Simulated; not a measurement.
# Li2AgSn, PBEsol: a self-consistent calculation at fixed positions

Program: an electronic-structure code (development build), plane waves with its own PAW datasets. The cell matches entry 1509449 of the Crystallography Open Database, at 1.043 times its volume per atom.

## Input

Lengths are in Å, energies in eV and positions fractional. Keys for the starting density, mixing and convergence are left out.

```yaml
crystal:
  lattice:
    - [0.0, 3.329031, 3.329031]
    - [3.329031, 0.0, 3.329031]
    - [3.329031, 3.329031, 0.0]
  atoms:
    - { symbol: Li, position: [0.5, 0.5, 0.5] }
    - { symbol: Ag, position: [0.75, 0.75, 0.75] }
    - { symbol: Li, position: [0.25, 0.25, 0.25] }
    - { symbol: Sn, position: [0.0, 0.0, 0.0] }
kpoints:
  mp_grid: { grid: [5, 5, 5], shift: [0.0, 0.0, 0.0] }
magnetization:
  spin_polarized: false
scf:
  occupations: { method: fermi_dirac }
  lower_state_search: "off"
hamiltonian:
  pseudopotentials: { kind: paw }
  xc: pbesol
basis:
  ecutwfc: 420
```

## Result

- Free energy: -13879.6033 eV per cell, -3469.9008 eV per atom (its zero depends on the PAW datasets)
- Energy extrapolated to zero smearing: -13879.5849 eV per cell
- Valence electrons: 39
- k-points at the start of the run: 10
- Spin: not polarised

Electrons near each atom are the smooth valence density's integral over a sphere (radii in Å: Li 1.40, Ag 1.40, Sn 1.40). The spheres may overlap, only waves up to 11 Å⁻¹ are summed, and the values aren't ionic charges.

| Atom | Electrons |
|---|---|
| Li 1 | 2.59 |
| Ag 2 | 18.07 |
| Li 3 | 2.65 |
| Sn 4 | 12.26 |

Long-wave Fourier components of the smooth valence density, as its integral over the cell times exp(-iG·r), in electrons:

| h k l | d, Å | Re | Im |
|---|---|---|---|
| 0 0 1 | 3.844 | 7.71 | 12.6 |
| 0 1 0 | 3.844 | 7.71 | 12.6 |
| 1 0 0 | 3.844 | 7.71 | 12.6 |
| 1 1 1 | 3.844 | 7.71 | -12.6 |
| 0 1 1 | 3.329 | -4.66 | 0.00 |
| 1 0 1 | 3.329 | -4.66 | 0.00 |
| 1 1 0 | 3.329 | -4.66 | 0.00 |
| 0 1 -1 | 2.354 | 19.7 | 0.00 |
| 1 0 -1 | 2.354 | 19.7 | 0.00 |
| 1 1 2 | 2.354 | 19.7 | 0.00 |
| 1 -1 0 | 2.354 | 19.7 | 0.00 |
| 1 2 1 | 2.354 | 19.7 | 0.00 |
| 2 1 1 | 2.354 | 19.7 | 0.00 |
| 0 1 2 | 2.007 | 3.72 | -6.85 |

This state isn't known to be the ground state.
